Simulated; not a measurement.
# In2Co3S2, r2SCAN +U with spin-orbit coupling: a self-consistent calculation at fixed positions

Program: an electronic-structure code (development build), plane waves with its own PAW datasets. The cell matches entry 7221270 of the Crystallography Open Database, at 1.027 times its volume per atom.

## Input

Lengths are in Å, energies in eV and positions fractional. Keys for the starting density, mixing and convergence are left out.

```yaml
crystal:
  lattice:
    - [0.0, -3.064788, 4.402092]
    - [2.595959, -1.629075, -4.402092]
    - [2.945596, 1.629075, 4.402092]
  atoms:
    - { symbol: In, position: [0.0, 0.0, 0.0] }
    - { symbol: Co, position: [0.0, 0.5, 0.5], spin: 3, spin_axis: [0.53155, 0.29397, 0.79438] }
    - { symbol: Co, position: [0.5, 0.0, 0.5], spin: 3, spin_axis: [0.53155, 0.29397, 0.79438] }
    - { symbol: Co, position: [0.0, 0.0, 0.5], spin: 3, spin_axis: [0.53155, 0.29397, 0.79438] }
    - { symbol: S, position: [0.721, 0.279, 0.837] }
    - { symbol: S, position: [0.279, 0.721, 0.163] }
    - { symbol: In, position: [0.5, 0.5, 0.5] }
kpoints:
  mp_grid: { grid: [4, 4, 4], shift: [0.0, 0.0, 0.0] }
magnetization:
  noncollinear: true
  spin_orbit: true
scf:
  occupations: { method: fermi_dirac }
hamiltonian:
  pseudopotentials: { kind: paw_fr }
  xc: r2scan
  hubbard:
    projectors: all-electron-ortho-atomic
    sites: [{ species: Co, l: d, u: 6.92, j: 0.48 }]
basis:
  ecutwfc: 500
```

## Result

- Free energy: -28400.7648 eV per cell, -4057.2521 eV per atom (its zero depends on the PAW datasets)
- Energy extrapolated to zero smearing: -28400.7283 eV per cell
- Valence electrons: 89
- k-points at the start of the run: 36
- Spin: spinor wavefunctions
- Total spin moment of the cell: about (2.7, 1.5, 4.0) μB

Electrons near each atom are the smooth valence density's integral over a sphere (radii in Å: In 1.40, Co 1.39, S 1.32). The spheres may overlap, only waves up to 11 Å⁻¹ are summed, and the values aren't ionic charges. The spin moments are the program's own, under a smooth weight round each atom that overlaps its neighbours', so an atom can show some of a neighbour's spin and they needn't add up to the total.

| Atom | Electrons | Spin moment (x, y, z), μB |
|---|---|---|
| In 1 | 11.49 | -0.03, -0.02, -0.04 |
| Co 2 | 17.00 | 0.91, 0.50, 1.35 |
| Co 3 | 17.00 | 0.91, 0.50, 1.35 |
| Co 4 | 17.00 | 0.90, 0.50, 1.35 |
| S 5 | 5.62 | 0.01, 0.01, 0.01 |
| S 6 | 5.62 | 0.01, 0.01, 0.01 |
| In 7 | 11.60 | 0.00, 0.00, 0.00 |

Eigenvalues of the Hubbard occupation matrices (spin and orbital together):

- Co 2 3d: 0.04 0.10 0.88 0.88 0.96 0.96 0.97 0.97 0.98 0.99
- Co 3 3d: 0.04 0.10 0.88 0.88 0.96 0.96 0.97 0.97 0.98 0.99
- Co 4 3d: 0.04 0.10 0.88 0.88 0.96 0.96 0.97 0.97 0.98 0.99

Long-wave Fourier components of the smooth valence density, as its integral over the cell times exp(-iG·r), in electrons:

| h k l | d, Å | Re | Im |
|---|---|---|---|
| 0 0 1 | 4.596 | -39.9 | 0.00 |
| 1 0 0 | 4.402 | 13.1 | 0.00 |
| 0 1 0 | 4.402 | 13.1 | 0.00 |
| 1 -1 1 | 4.402 | 13.1 | 0.00 |
| 0 1 -1 | 3.852 | -2.68 | 0.00 |
| 1 0 1 | 3.852 | -2.68 | 0.00 |
| 1 -1 0 | 3.852 | -2.68 | 0.00 |
| 1 0 -1 | 2.768 | 5.22 | 0.00 |
| 1 -1 2 | 2.768 | 5.22 | 0.00 |
| 0 1 1 | 2.768 | 5.22 | 0.00 |
| 1 1 0 | 2.682 | 5.95 | 0.00 |
| 2 -1 1 | 2.682 | 5.95 | 0.00 |
| 1 -2 1 | 2.682 | 5.95 | 0.00 |
| 0 1 -2 | 2.371 | 8.31 | 0.00 |

This state isn't known to be the ground state.
